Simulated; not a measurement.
# Cu2O4Ca4Br4, PBE: a self-consistent calculation at fixed positions

Program: an electronic-structure code (development build), plane waves with its own PAW datasets. The cell is a slab in vacuum. It was generated, and needn't be a real material.

## Input

Lengths are in Å, energies in eV and positions fractional. Keys for the starting density, mixing and convergence are left out.

```yaml
crystal:
  lattice:
    - [9.014723, 0.0, 0.0]
    - [0.679556, -3.820795, 0.0]
    - [0.0, 0.0, 22.45595918]
  atoms:
    - { symbol: Cu, position: [0.034159, 0.973689, 0.44334886] }
    - { symbol: Cu, position: [0.140764, 0.052798, 0.62207252] }
    - { symbol: O, position: [0.027194, 0.004087, 0.36271619] }
    - { symbol: O, position: [0.100223, 0.013181, 0.53804842] }
    - { symbol: O, position: [0.03339, 0.503812, 0.44277666] }
    - { symbol: O, position: [0.13106, 0.561934, 0.62596097] }
    - { symbol: Ca, position: [0.174322, 0.366654, 0.3510425] }
    - { symbol: Ca, position: [0.278431, 0.414039, 0.52477161] }
    - { symbol: Ca, position: [0.841473, 0.642229, 0.38002763] }
    - { symbol: Ca, position: [0.927348, 0.598808, 0.55350266] }
    - { symbol: Br, position: [0.708076, 0.186815, 0.4742086] }
    - { symbol: Br, position: [0.780894, 0.208348, 0.6489575] }
    - { symbol: Br, position: [0.383904, 0.873806, 0.41795215] }
    - { symbol: Br, position: [0.473002, 0.822576, 0.58938689] }
kpoints:
  mp_grid: { grid: [2, 5, 1], shift: [0.5, 0.0, 0.0] }
magnetization:
  spin_polarized: false
scf:
  occupations: { method: fermi_dirac }
hamiltonian:
  pseudopotentials: { kind: paw }
  xc: pbe
basis:
  ecutwfc: 420
```

## Result

- Free energy: -33931.0296 eV per cell, -2423.6450 eV per atom (its zero depends on the PAW datasets)
- Energy extrapolated to zero smearing: -33930.9101 eV per cell
- Valence electrons: 130
- k-points at the start of the run: 5
- Spin: not polarised

Electrons near each atom are the smooth valence density's integral over a sphere (radii in Å: Cu 1.40, O 0.95, Ca 1.40, Br 1.40). The spheres may overlap, only waves up to 11 Å⁻¹ are summed, and the values aren't ionic charges.

| Atom | Electrons |
|---|---|
| Cu 1 | 19.35 |
| Cu 2 | 18.71 |
| O 3 | 5.68 |
| O 4 | 5.61 |
| O 5 | 5.70 |
| O 6 | 5.56 |
| Ca 7 | 8.60 |
| Ca 8 | 8.39 |
| Ca 9 | 8.53 |
| Ca 10 | 8.42 |
| Br 11 | 6.05 |
| Br 12 | 5.96 |
| Br 13 | 6.10 |
| Br 14 | 6.03 |

Long-wave Fourier components of the smooth valence density, as its integral over the cell times exp(-iG·r), in electrons:

| h k l | d, Å | Re | Im |
|---|---|---|---|
| 0 0 1 | 22.456 | -106 | 0.69 |
| 0 0 2 | 11.228 | 48.2 | -0.27 |
| 1 0 0 | 8.875 | 53.9 | -26.3 |
| 1 0 1 | 8.254 | -38.9 | 16.3 |
| 1 0 -1 | 8.254 | -47.5 | 25.7 |
| 0 0 3 | 7.485 | 7.59 | -2.16 |
| 1 0 2 | 6.963 | 9.03 | -0.81 |
| 1 0 -2 | 6.963 | 27.2 | -15.8 |
| 1 0 3 | 5.722 | 17.8 | -13.1 |
| 1 0 -3 | 5.722 | -5.53 | 3.46 |
| 0 0 4 | 5.614 | -34.4 | 6.47 |
| 1 0 4 | 4.745 | -25.5 | 20.0 |
| 1 0 -4 | 4.745 | -8.88 | 2.65 |
| 0 0 5 | 4.491 | 28.7 | -11.1 |

This state isn't known to be the ground state.
